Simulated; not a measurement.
# S2Pd2Sn6, PBE: a self-consistent calculation at fixed positions

Program: an electronic-structure code (development build), plane waves with its own PAW datasets. The cell is a known structure type with other elements put in, then strained and with its atoms displaced. It was generated, and needn't be a real material.

## Input

Lengths are in Å, energies in eV and positions fractional. Keys for the starting density, mixing and convergence are left out.

```yaml
crystal:
  lattice:
    - [4.592743, -0.016068, 0.014026]
    - [-0.026518, 7.586238, 0.013261]
    - [-0.783546, 0.015355, 7.157841]
  atoms:
    - { symbol: S, position: [0.58314, 0.230025, 0.336867] }
    - { symbol: S, position: [0.448375, 0.741805, 0.670167] }
    - { symbol: Pd, position: [0.992245, 0.976952, 0.993398] }
    - { symbol: Pd, position: [0.982534, 0.504447, 0.987915] }
    - { symbol: Sn, position: [0.259097, 0.007349, 0.276123] }
    - { symbol: Sn, position: [0.712786, 0.53022, 0.695424] }
    - { symbol: Sn, position: [0.748479, 0.957065, 0.708316] }
    - { symbol: Sn, position: [0.317325, 0.464396, 0.284481] }
    - { symbol: Sn, position: [0.731344, 0.245738, 0.047243] }
    - { symbol: Sn, position: [0.301173, 0.765604, 0.927653] }
kpoints:
  mp_grid: { grid: [4, 3, 3], shift: [0.5, 0.5, 0.0] }
magnetization:
  spin_polarized: false
scf:
  occupations: { method: fermi_dirac }
  lower_state_search: "off"
hamiltonian:
  pseudopotentials: { kind: paw }
  xc: pbe
basis:
  ecutwfc: 420
```

## Result

- Free energy: -51882.2124 eV per cell, -5188.2212 eV per atom (its zero depends on the PAW datasets)
- Energy extrapolated to zero smearing: -51882.1300 eV per cell
- Valence electrons: 132
- k-points at the start of the run: 18
- Spin: not polarised

Electrons near each atom are the smooth valence density's integral over a sphere (radii in Å: S 1.32, Pd 1.40, Sn 1.40). The spheres may overlap, only waves up to 11 Å⁻¹ are summed, and the values aren't ionic charges.

| Atom | Electrons |
|---|---|
| S 1 | 5.86 |
| S 2 | 6.42 |
| Pd 3 | 18.22 |
| Pd 4 | 17.81 |
| Sn 5 | 12.57 |
| Sn 6 | 12.83 |
| Sn 7 | 12.79 |
| Sn 8 | 12.48 |
| Sn 9 | 12.71 |
| Sn 10 | 13.04 |

Long-wave Fourier components of the smooth valence density, as its integral over the cell times exp(-iG·r), in electrons:

| h k l | d, Å | Re | Im |
|---|---|---|---|
| 0 1 0 | 7.586 | 1.83 | 5.23 |
| 0 0 1 | 7.160 | 38.9 | 3.21 |
| 0 1 1 | 5.216 | -21.6 | 0.10 |
| 0 1 -1 | 5.198 | 26.4 | 2.35 |
| 1 0 0 | 4.567 | 9.76 | 4.26 |
| 1 0 -1 | 4.050 | 57.3 | -2.09 |
| 1 -1 0 | 3.924 | -10.2 | -2.78 |
| 1 1 0 | 3.901 | 20.0 | -1.66 |
| 0 2 0 | 3.793 | 36.2 | 7.92 |
| 1 0 1 | 3.678 | 1.21 | 2.95 |
| 1 -1 -1 | 3.584 | -9.77 | -1.48 |
| 0 0 2 | 3.580 | 3.86 | 1.76 |
| 1 1 -1 | 3.561 | 7.87 | 1.96 |
| 0 2 1 | 3.357 | 3.75 | 2.52 |

This state isn't known to be the ground state.
